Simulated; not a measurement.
# Si2, a composed functional: a self-consistent calculation at fixed positions

Program: an electronic-structure code (development build), plane waves with its own PAW datasets. The system is an isolated atom, molecule or cluster in a periodic box.

## Input

Lengths are in Å, energies in eV and positions fractional. Keys for the starting density, mixing and convergence are left out.

```yaml
crystal:
  lattice:
    - [10.403988, 0.0, 0.0]
    - [0.0, 9.503899, 0.0]
    - [0.0, 0.0, 10.925778]
  atoms:
    - { symbol: Si, position: [0.69165, 0.900902, 0.548475] }
    - { symbol: Si, position: [0.491468, 0.966052, 0.540882] }
kpoints:
  mp_grid: { grid: [1, 1, 1], shift: [0.0, 0.0, 0.0] }
magnetization:
  spin_polarized: false
scf:
  occupations: { method: fermi_dirac }
  lower_state_search: "off"
hamiltonian:
  pseudopotentials: { kind: paw }
  xc: { exchange: r2scan, correlation: pbesol }
basis:
  ecutwfc: 500
```

## Result

- Free energy: -1276.0327 eV per cell, -638.0163 eV per atom (its zero depends on the PAW datasets)
- Energy extrapolated to zero smearing: -1275.8419 eV per cell
- Valence electrons: 8
- k-points at the start of the run: 1
- Spin: not polarised

Electrons near each atom are the smooth valence density's integral over a sphere (radii in Å: Si 1.40). The spheres may overlap, only waves up to 11 Å⁻¹ are summed, and the values aren't ionic charges.

| Atom | Electrons |
|---|---|
| Si 1 | 2.94 |
| Si 2 | 2.94 |

Long-wave Fourier components of the smooth valence density, as its integral over the cell times exp(-iG·r), in electrons:

| h k l | d, Å | Re | Im |
|---|---|---|---|
| 0 0 1 | 10.926 | -6.93 | 2.00 |
| 1 0 0 | 10.404 | -4.83 | 3.14 |
| 0 1 0 | 9.504 | 6.25 | 2.77 |
| 1 0 1 | 7.534 | 3.35 | -3.86 |
| 1 0 -1 | 7.534 | 5.06 | -1.54 |
| 0 1 1 | 7.171 | -6.15 | -0.85 |
| 0 1 -1 | 7.171 | -4.70 | -3.95 |
| 1 1 0 | 7.017 | -5.61 | 0.89 |
| 1 -1 0 | 7.017 | -2.29 | 3.51 |
| 1 1 1 | 5.904 | 4.59 | -2.15 |
| 1 1 -1 | 5.904 | 5.15 | 0.64 |
| 1 -1 1 | 5.904 | 1.08 | -3.52 |
| 1 -1 -1 | 5.904 | 2.93 | -2.53 |
| 0 0 2 | 5.463 | 4.50 | -2.83 |

This state isn't known to be the ground state.
